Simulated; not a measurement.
# Se2W, revPBE: a self-consistent calculation at fixed positions

Program: an electronic-structure code (development build), plane waves with its own PAW datasets. The cell is a known structure type with other elements put in, at an estimated volume. It was generated, and needn't be a real material.

## Input

Lengths are in Å, energies in eV and positions fractional. Keys for the starting density, mixing and convergence are left out.

```yaml
crystal:
  lattice:
    - [3.276598, 0.0, 0.0]
    - [-1.638299, 2.837621, 0.0]
    - [-1.638299, 0.945874, 6.433757]
  atoms:
    - { symbol: Se, position: [0.7497, 0.2503, 0.249] }
    - { symbol: W, position: [0.3333, 0.6667, 0.0] }
    - { symbol: Se, position: [0.5833, 0.4167, 0.75] }
kpoints:
  mp_grid: { grid: [6, 6, 3], shift: [0.5, 0.5, 0.5] }
magnetization:
  spin_polarized: false
scf:
  occupations: { method: fermi_dirac }
  lower_state_search: "off"
hamiltonian:
  pseudopotentials: { kind: paw }
  xc: revpbe
basis:
  ecutwfc: 420
```

## Result

- Free energy: -21342.0066 eV per cell, -7114.0022 eV per atom (its zero depends on the PAW datasets)
- Energy extrapolated to zero smearing: -21342.0065 eV per cell
- Valence electrons: 46
- k-points at the start of the run: 33
- Spin: not polarised

Electrons near each atom are the smooth valence density's integral over a sphere (radii in Å: Se 1.40, W 1.40). The spheres may overlap, only waves up to 11 Å⁻¹ are summed, and the values aren't ionic charges.

| Atom | Electrons |
|---|---|
| Se 1 | 15.36 |
| W 2 | 12.74 |
| Se 3 | 15.35 |

Long-wave Fourier components of the smooth valence density, as its integral over the cell times exp(-iG·r), in electrons:

| h k l | d, Å | Re | Im |
|---|---|---|---|
| 0 0 1 | 6.434 | 12.0 | 0.00 |
| 0 0 2 | 3.217 | -14.8 | -0.14 |
| 1 0 0 | 2.807 | -12.4 | 9.75 |
| 0 1 0 | 2.807 | -12.4 | -9.75 |
| 1 -1 -1 | 2.807 | -12.4 | -9.76 |
| 1 0 -1 | 2.722 | -8.34 | 3.22 |
| 0 1 1 | 2.722 | -8.34 | -3.22 |
| 1 -1 0 | 2.722 | -8.34 | -3.21 |
| 1 0 1 | 2.446 | 1.95 | -12.9 |
| 0 1 -1 | 2.446 | 1.95 | 12.9 |
| 1 -1 -2 | 2.446 | 1.94 | 12.9 |
| 0 1 2 | 2.286 | 5.11 | 17.6 |
| 1 0 -2 | 2.286 | 5.11 | -17.6 |
| 1 -1 1 | 2.286 | 5.11 | 17.6 |

This state isn't known to be the ground state.
